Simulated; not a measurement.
# Bi2O2BrCl, PBE: a self-consistent calculation at fixed positions

Program: an electronic-structure code (development build), plane waves with its own PAW datasets. The cell is a crystal's, with a point defect. It was generated, and needn't be a real material.

## Input

Lengths are in Å, energies in eV and positions fractional. Keys for the starting density, mixing and convergence are left out.

```yaml
crystal:
  lattice:
    - [3.9841, -0.009276, -0.014398]
    - [-0.009276, 3.833049, -0.011129]
    - [-0.029698, -0.022953, 8.081377]
  atoms:
    - { symbol: Bi, position: [0.983273, 0.510101, 0.146171] }
    - { symbol: Bi, position: [0.495627, 0.00792, 0.846708] }
    - { symbol: O, position: [0.973004, 0.008236, 0.999456] }
    - { symbol: O, position: [0.502596, 0.452495, 0.990048] }
    - { symbol: Br, position: [0.996234, 0.5086, 0.653298] }
    - { symbol: Cl, position: [0.51422, 0.010131, 0.341451] }
kpoints:
  mp_grid: { grid: [5, 5, 3], shift: [0.5, 0.5, 0.5] }
magnetization:
  spin_polarized: false
scf:
  occupations: { method: gaussian, width: 0.0738 }
  lower_state_search: "off"
hamiltonian:
  pseudopotentials: { kind: paw }
  xc: pbe
total_charge: 1
basis:
  ecutwfc: 420
```

## Result

- Free energy: -29799.1305 eV per cell, -4966.5217 eV per atom (its zero depends on the PAW datasets)
- Energy extrapolated to zero smearing: -29799.1231 eV per cell
- Valence electrons: 55
- k-points at the start of the run: 38
- Spin: not polarised

Electrons near each atom are the smooth valence density's integral over a sphere (radii in Å: Bi 1.40, O 0.95, Br 1.40, Cl 1.28). The spheres may overlap, only waves up to 11 Å⁻¹ are summed, and the values aren't ionic charges.

| Atom | Electrons |
|---|---|
| Bi 1 | 12.51 |
| Bi 2 | 12.62 |
| O 3 | 5.64 |
| O 4 | 5.67 |
| Br 5 | 5.87 |
| Cl 6 | 6.03 |

Long-wave Fourier components of the smooth valence density, as its integral over the cell times exp(-iG·r), in electrons:

| h k l | d, Å | Re | Im |
|---|---|---|---|
| 0 0 1 | 8.081 | 20.2 | 0.43 |
| 0 0 2 | 4.041 | 0.64 | 0.84 |
| 1 0 0 | 3.984 | -0.66 | 2.23 |
| 0 1 0 | 3.833 | 0.80 | -1.67 |
| 1 0 -1 | 3.584 | -0.74 | 9.47 |
| 1 0 1 | 3.563 | 1.69 | -7.26 |
| 0 1 -1 | 3.471 | -0.84 | -9.25 |
| 0 1 1 | 3.455 | 0.13 | 6.12 |
| 1 0 -2 | 2.847 | 0.32 | 20.3 |
| 1 0 2 | 2.827 | 1.74 | -19.1 |
| 0 1 -2 | 2.789 | -2.04 | -19.7 |
| 0 1 2 | 2.773 | 0.36 | 16.7 |
| 1 -1 0 | 2.769 | -11.4 | -2.22 |
| 1 1 0 | 2.756 | -11.3 | 2.07 |

This state isn't known to be the ground state.
